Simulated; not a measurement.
# Sr2Cd4, a composed functional: a self-consistent calculation at fixed positions

Program: an electronic-structure code (development build), plane waves with its own PAW datasets. The cell is strained, with displaced atoms. It was generated, and needn't be a real material.

## Input

Lengths are in Å, energies in eV and positions fractional. Keys for the starting density, mixing and convergence are left out.

```yaml
crystal:
  lattice:
    - [-2.566396, 4.009306, 4.254092]
    - [5.106455, -0.008364, -0.007801]
    - [2.553123, 4.008208, -4.260976]
  atoms:
    - { symbol: Sr, position: [0.284139, 0.042735, 0.253416] }
    - { symbol: Sr, position: [0.662638, 0.875139, 0.819144] }
    - { symbol: Cd, position: [0.89448, 0.372047, 0.183851] }
    - { symbol: Cd, position: [0.287747, 0.331618, 0.590462] }
    - { symbol: Cd, position: [0.126622, 0.686191, 0.775147] }
    - { symbol: Cd, position: [0.760197, 0.751348, 0.326507] }
kpoints:
  mp_grid: { grid: [3, 4, 3], shift: [0.0, 0.0, 0.5] }
magnetization:
  spin_polarized: false
scf:
  occupations: { method: fermi_dirac }
  lower_state_search: "off"
hamiltonian:
  pseudopotentials: { kind: paw }
  xc: { exchange: r2scan, correlation: pbe }
basis:
  ecutwfc: 500
```

## Result

- Free energy: -40181.6879 eV per cell, -6696.9480 eV per atom (its zero depends on the PAW datasets)
- Energy extrapolated to zero smearing: -40181.6304 eV per cell
- Valence electrons: 100
- k-points at the start of the run: 19
- Spin: not polarised

Electrons near each atom are the smooth valence density's integral over a sphere (radii in Å: Sr 1.40, Cd 1.40). The spheres may overlap, only waves up to 11 Å⁻¹ are summed, and the values aren't ionic charges.

| Atom | Electrons |
|---|---|
| Sr 1 | 8.05 |
| Sr 2 | 8.02 |
| Cd 3 | 18.82 |
| Cd 4 | 18.76 |
| Cd 5 | 18.79 |
| Cd 6 | 18.81 |

Long-wave Fourier components of the smooth valence density, as its integral over the cell times exp(-iG·r), in electrons:

| h k l | d, Å | Re | Im |
|---|---|---|---|
| 0 0 1 | 5.840 | -10.2 | -5.66 |
| 1 0 0 | 5.830 | 17.8 | -2.29 |
| 1 -1 -1 | 4.384 | -21.8 | 4.69 |
| 0 1 0 | 4.372 | -14.8 | 8.30 |
| 1 -1 0 | 4.314 | 2.49 | -0.33 |
| 0 1 1 | 4.301 | -6.37 | 1.57 |
| 1 0 -1 | 4.254 | -23.9 | 15.6 |
| 1 0 1 | 4.009 | 39.9 | 5.20 |
| 2 -1 -1 | 3.031 | -19.1 | 4.77 |
| 1 -1 -2 | 3.030 | 14.1 | 1.02 |
| 0 1 -1 | 3.026 | 9.27 | 4.91 |
| 1 1 0 | 3.019 | -26.1 | 6.22 |
| 2 -1 0 | 2.961 | -30.3 | -1.91 |
| 1 -1 1 | 2.960 | -28.4 | -5.18 |

This state isn't known to be the ground state.
